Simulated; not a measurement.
# SnHgCs2Se4, PBE: a self-consistent calculation at fixed positions

Program: an electronic-structure code (development build), plane waves with its own PAW datasets. The cell is disordered. It was generated, and needn't be a real material.

## Input

Lengths are in Å, energies in eV and positions fractional. Keys for the starting density, mixing and convergence are left out.

```yaml
crystal:
  lattice:
    - [5.969681, 0.670676, 0.217729]
    - [0.559399, 6.451357, 0.508029]
    - [0.245346, -1.066522, 6.940807]
  atoms:
    - { symbol: Sn, position: [0.449821, 0.572476, 0.722168] }
    - { symbol: Hg, position: [0.895348, 0.878451, 0.913249] }
    - { symbol: Cs, position: [0.954878, 0.623135, 0.449789] }
    - { symbol: Cs, position: [0.551917, 0.180018, 0.294898] }
    - { symbol: Se, position: [0.445877, 0.032936, 0.82466] }
    - { symbol: Se, position: [0.770321, 0.508132, 0.001036] }
    - { symbol: Se, position: [0.021216, 0.213124, 0.745273] }
    - { symbol: Se, position: [0.303175, 0.785696, 0.083257] }
kpoints:
  mp_grid: { grid: [3, 3, 3], shift: [0.0, 0.5, 0.0] }
magnetization:
  spin_polarized: false
scf:
  occupations: { method: fermi_dirac }
  lower_state_search: "off"
hamiltonian:
  pseudopotentials: { kind: paw }
  xc: pbe
basis:
  ecutwfc: 420
```

## Result

- Free energy: -53057.0470 eV per cell, -6632.1309 eV per atom (its zero depends on the PAW datasets)
- Energy extrapolated to zero smearing: -53056.9592 eV per cell
- Valence electrons: 116
- k-points at the start of the run: 14
- Spin: not polarised

Electrons near each atom are the smooth valence density's integral over a sphere (radii in Å: Sn 1.40, Hg 1.40, Cs 1.40, Se 1.40). The spheres may overlap, only waves up to 11 Å⁻¹ are summed, and the values aren't ionic charges.

| Atom | Electrons |
|---|---|
| Sn 1 | 12.06 |
| Hg 2 | 18.59 |
| Cs 3 | 6.71 |
| Cs 4 | 6.69 |
| Se 5 | 14.87 |
| Se 6 | 14.91 |
| Se 7 | 14.85 |
| Se 8 | 14.93 |

Long-wave Fourier components of the smooth valence density, as its integral over the cell times exp(-iG·r), in electrons:

| h k l | d, Å | Re | Im |
|---|---|---|---|
| 0 0 1 | 6.992 | 38.6 | 33.1 |
| 0 1 0 | 6.343 | 6.36 | 14.0 |
| 1 0 0 | 5.877 | 0.49 | 4.87 |
| 0 1 -1 | 4.905 | 1.86 | 8.94 |
| 1 1 0 | 4.829 | 4.68 | -12.9 |
| 1 0 1 | 4.660 | 0.76 | 11.6 |
| 0 1 1 | 4.516 | 17.7 | 26.5 |
| 1 0 -1 | 4.353 | 1.42 | 3.39 |
| 1 1 -1 | 3.986 | -3.74 | -6.13 |
| 1 1 1 | 3.962 | 14.8 | -11.7 |
| 1 -1 0 | 3.930 | -3.28 | -7.96 |
| 1 -1 1 | 3.579 | -17.1 | 6.00 |
| 0 0 2 | 3.496 | -3.18 | 11.7 |
| 1 -1 -1 | 3.292 | 11.0 | -29.2 |

This state isn't known to be the ground state.
